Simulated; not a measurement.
# Ge2Zn2Na4F8, a composed functional: a self-consistent calculation at fixed positions

Program: an electronic-structure code (development build), plane waves with its own PAW datasets. The cell is a known structure type with other elements put in, then strained and with its atoms displaced. It was generated, and needn't be a real material.

## Input

Lengths are in Å, energies in eV and positions fractional. Keys for the starting density, mixing and convergence are left out.

```yaml
crystal:
  lattice:
    - [7.466449, -0.162825, 0.032059]
    - [-0.127053, 5.710971, -0.100332]
    - [0.030286, -0.095906, 5.438317]
  atoms:
    - { symbol: Ge, position: [0.275154, 0.677028, 0.99925] }
    - { symbol: Ge, position: [0.749899, 0.29598, 0.50959] }
    - { symbol: Zn, position: [0.973994, 0.190267, 0.033993] }
    - { symbol: Zn, position: [0.511086, 0.77855, 0.504574] }
    - { symbol: Na, position: [0.247162, 0.324637, 0.489943] }
    - { symbol: Na, position: [0.759538, 0.662643, 0.994743] }
    - { symbol: Na, position: [0.001263, 0.846962, 0.518226] }
    - { symbol: Na, position: [0.477688, 0.201739, 0.982055] }
    - { symbol: F, position: [0.207204, 0.423914, 0.943849] }
    - { symbol: F, position: [0.723478, 0.59143, 0.419663] }
    - { symbol: F, position: [0.28299, 0.743479, 0.357853] }
    - { symbol: F, position: [0.779284, 0.28229, 0.848244] }
    - { symbol: F, position: [0.015586, 0.827924, 0.899335] }
    - { symbol: F, position: [0.549684, 0.163157, 0.389742] }
    - { symbol: F, position: [0.453625, 0.834385, 0.858129] }
    - { symbol: F, position: [0.959033, 0.214563, 0.357397] }
kpoints:
  mp_grid: { grid: [3, 3, 4], shift: [0.5, 0.0, 0.0] }
magnetization:
  spin_polarized: false
scf:
  occupations: { method: fermi_dirac }
  lower_state_search: "off"
hamiltonian:
  pseudopotentials: { kind: paw }
  xc: { exchange: b88, correlation: pbe }
basis:
  ecutwfc: 420
```

## Result

- Free energy: -27693.2126 eV per cell, -1730.8258 eV per atom (its zero depends on the PAW datasets)
- Energy extrapolated to zero smearing: -27693.1562 eV per cell
- Valence electrons: 144
- k-points at the start of the run: 19
- Spin: not polarised

Electrons near each atom are the smooth valence density's integral over a sphere (radii in Å: Ge 1.40, Zn 1.40, Na 1.40, F 0.96). The spheres may overlap, only waves up to 11 Å⁻¹ are summed, and the values aren't ionic charges.

| Atom | Electrons |
|---|---|
| Ge 1 | 15.12 |
| Ge 2 | 14.41 |
| Zn 3 | 11.99 |
| Zn 4 | 11.62 |
| Na 5 | 8.30 |
| Na 6 | 8.39 |
| Na 7 | 8.43 |
| Na 8 | 8.39 |
| F 9 | 6.98 |
| F 10 | 6.79 |
| F 11 | 6.76 |
| F 12 | 6.80 |
| F 13 | 6.71 |
| F 14 | 6.78 |
| F 15 | 6.83 |
| F 16 | 6.86 |

Long-wave Fourier components of the smooth valence density, as its integral over the cell times exp(-iG·r), in electrons:

| h k l | d, Å | Re | Im |
|---|---|---|---|
| 1 0 0 | 7.461 | -0.59 | 2.88 |
| 0 1 0 | 5.704 | -5.42 | -1.25 |
| 0 0 1 | 5.436 | 0.26 | -0.49 |
| 1 -1 0 | 4.630 | -17.3 | 12.1 |
| 1 1 0 | 4.439 | 21.0 | -10.2 |
| 1 0 1 | 4.412 | 7.68 | -16.6 |
| 1 0 -1 | 4.375 | 10.6 | -14.3 |
| 0 1 -1 | 4.005 | 2.46 | 3.90 |
| 0 1 1 | 3.868 | -7.69 | 5.32 |
| 2 0 0 | 3.730 | -3.72 | 8.48 |
| 1 -1 1 | 3.585 | 2.33 | 3.77 |
| 1 1 -1 | 3.476 | 3.07 | 9.26 |
| 1 -1 -1 | 3.468 | -3.64 | 7.24 |
| 1 1 1 | 3.402 | -5.38 | 7.66 |

This state isn't known to be the ground state.
